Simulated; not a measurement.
# LiPb2, PBEsol with spin-orbit coupling: a self-consistent calculation at fixed positions

Program: an electronic-structure code (development build), plane waves with its own PAW datasets. The cell is a known structure type with other elements put in, at an estimated volume. It was generated, and needn't be a real material.

## Input

Lengths are in Å, energies in eV and positions fractional. Keys for the starting density, mixing and convergence are left out.

```yaml
crystal:
  lattice:
    - [3.74955, 0.0, 0.0]
    - [-1.874775, 3.247211, 0.0]
    - [0.0, 0.0, 6.185756]
  atoms:
    - { symbol: Li, position: [0.0, 0.0, 0.0] }
    - { symbol: Pb, position: [0.33333, 0.66667, 0.25] }
    - { symbol: Pb, position: [0.66667, 0.33333, 0.75] }
kpoints:
  mp_grid: { grid: [6, 6, 3], shift: [0.0, 0.0, 0.5] }
magnetization:
  noncollinear: true
  spin_orbit: true
scf:
  occupations: { method: fermi_dirac }
hamiltonian:
  pseudopotentials: { kind: paw_fr }
  xc: pbesol
basis:
  ecutwfc: 420
```

## Result

- Free energy: -23788.0851 eV per cell, -7929.3617 eV per atom (its zero depends on the PAW datasets)
- Energy extrapolated to zero smearing: -23788.0536 eV per cell
- Valence electrons: 31
- k-points at the start of the run: 17
- Spin: spinor wavefunctions, with every site's spin moment under 0.01 μB

Electrons near each atom are the smooth valence density's integral over a sphere (radii in Å: Li 1.40, Pb 1.40). The spheres may overlap, only waves up to 11 Å⁻¹ are summed, and the values aren't ionic charges.

| Atom | Electrons |
|---|---|
| Li 1 | 3.09 |
| Pb 2 | 12.04 |
| Pb 3 | 12.04 |

Long-wave Fourier components of the smooth valence density, as its integral over the cell times exp(-iG·r), in electrons:

| h k l | d, Å | Re | Im |
|---|---|---|---|
| 0 0 1 | 6.186 | 2.55 | 0.00 |
| 0 1 0 | 3.247 | -6.14 | 0.00 |
| 1 0 0 | 3.247 | -6.14 | 0.00 |
| 1 -1 0 | 3.247 | -6.14 | 0.00 |
| 0 0 2 | 3.093 | -13.5 | 0.00 |
| 0 1 1 | 2.875 | 14.1 | 0.00 |
| 0 1 -1 | 2.875 | -10.6 | 0.00 |
| 1 0 1 | 2.875 | -10.6 | 0.00 |
| 1 0 -1 | 2.875 | 14.1 | 0.00 |
| 1 -1 1 | 2.875 | 14.1 | 0.00 |
| 1 -1 -1 | 2.875 | -10.6 | 0.00 |
| 1 0 2 | 2.240 | 6.67 | 0.00 |
| 1 0 -2 | 2.240 | 6.70 | 0.00 |
| 0 1 2 | 2.240 | 6.70 | 0.00 |

This state isn't known to be the ground state.
